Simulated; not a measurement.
# S3MnSr, a composed functional: a self-consistent calculation at fixed positions

Program: an electronic-structure code (development build), plane waves with its own PAW datasets. The cell is a known structure type with other elements put in, at an estimated volume. It was generated, and needn't be a real material.

## Input

Lengths are in Å, energies in eV and positions fractional. Keys for the starting density, mixing and convergence are left out.

```yaml
crystal:
  lattice:
    - [4.41349982, 0.0, 0.0]
    - [0.0, 4.41349982, 0.0]
    - [0.0, 0.0, 4.41349982]
  atoms:
    - { symbol: S, position: [0.5, 0.0, 0.0] }
    - { symbol: S, position: [0.0, 0.5, 0.0] }
    - { symbol: S, position: [0.0, 0.0, 0.5] }
    - { symbol: Mn, position: [0.0, 0.0, 0.0], spin: 4.5 }
    - { symbol: Sr, position: [0.5, 0.5, 0.5] }
kpoints:
  mp_grid: { grid: [2, 2, 2], shift: [0, 0, 0] }
magnetization:
  spin_polarized: true
scf:
  occupations: { method: fermi_dirac }
hamiltonian:
  pseudopotentials: { kind: paw }
  xc:
    exchange: pbe
    correlation: pbe
    exx: [{ coeff: 0.23, omega: 1.12 }, { coeff: 0.032 }]
basis:
  ecutwfc: 420
```

## Result

The hybrid ran on the mesh above. Its free energy and density were then corrected to a 4×4×4 mesh, by adding the change that a PBE run showed between the two meshes.

- Free energy: -10155.6108 eV per cell, -2031.1222 eV per atom (its zero depends on the PAW datasets)
- Valence electrons: 43
- k-points at the start of the run: 4
- Spin: collinear
- Total spin moment of the cell: about 3.9 μB

Electrons near each atom are the smooth valence density's integral over a sphere (radii in Å: S 1.32, Mn 1.40, Sr 1.40). The spheres may overlap, only waves up to 11 Å⁻¹ are summed, and the values aren't ionic charges. The spin moments are the program's own, from other spheres that don't overlap.

| Atom | Electrons | Spin moment, μB |
|---|---|---|
| S 1 | 5.59 | 0.13 |
| S 2 | 5.59 | 0.13 |
| S 3 | 5.59 | 0.13 |
| Mn 4 | 15.30 | 3.33 |
| Sr 5 | 8.05 | 0.03 |

Long-wave Fourier components of the smooth valence density, as its integral over the cell times exp(-iG·r), in electrons:

| h k l | d, Å | Re | Im |
|---|---|---|---|
| 0 0 1 | 4.413 | 9.82 | 0.00 |
| 0 1 0 | 4.413 | 9.82 | 0.00 |
| 1 0 0 | 4.413 | 9.82 | 0.00 |
| 0 1 1 | 3.121 | 12.5 | 0.00 |
| 0 1 -1 | 3.121 | 12.5 | 0.00 |
| 1 0 1 | 3.121 | 12.5 | 0.00 |
| 1 0 -1 | 3.121 | 12.5 | 0.00 |
| 1 1 0 | 3.121 | 12.5 | 0.00 |
| 1 -1 0 | 3.121 | 12.5 | 0.00 |
| 1 1 1 | 2.548 | -0.17 | 0.00 |
| 1 1 -1 | 2.548 | -0.17 | 0.00 |
| 1 -1 1 | 2.548 | -0.17 | 0.00 |
| 1 -1 -1 | 2.548 | -0.17 | 0.00 |
| 0 0 2 | 2.207 | 14.8 | 0.00 |

This state isn't known to be the ground state.
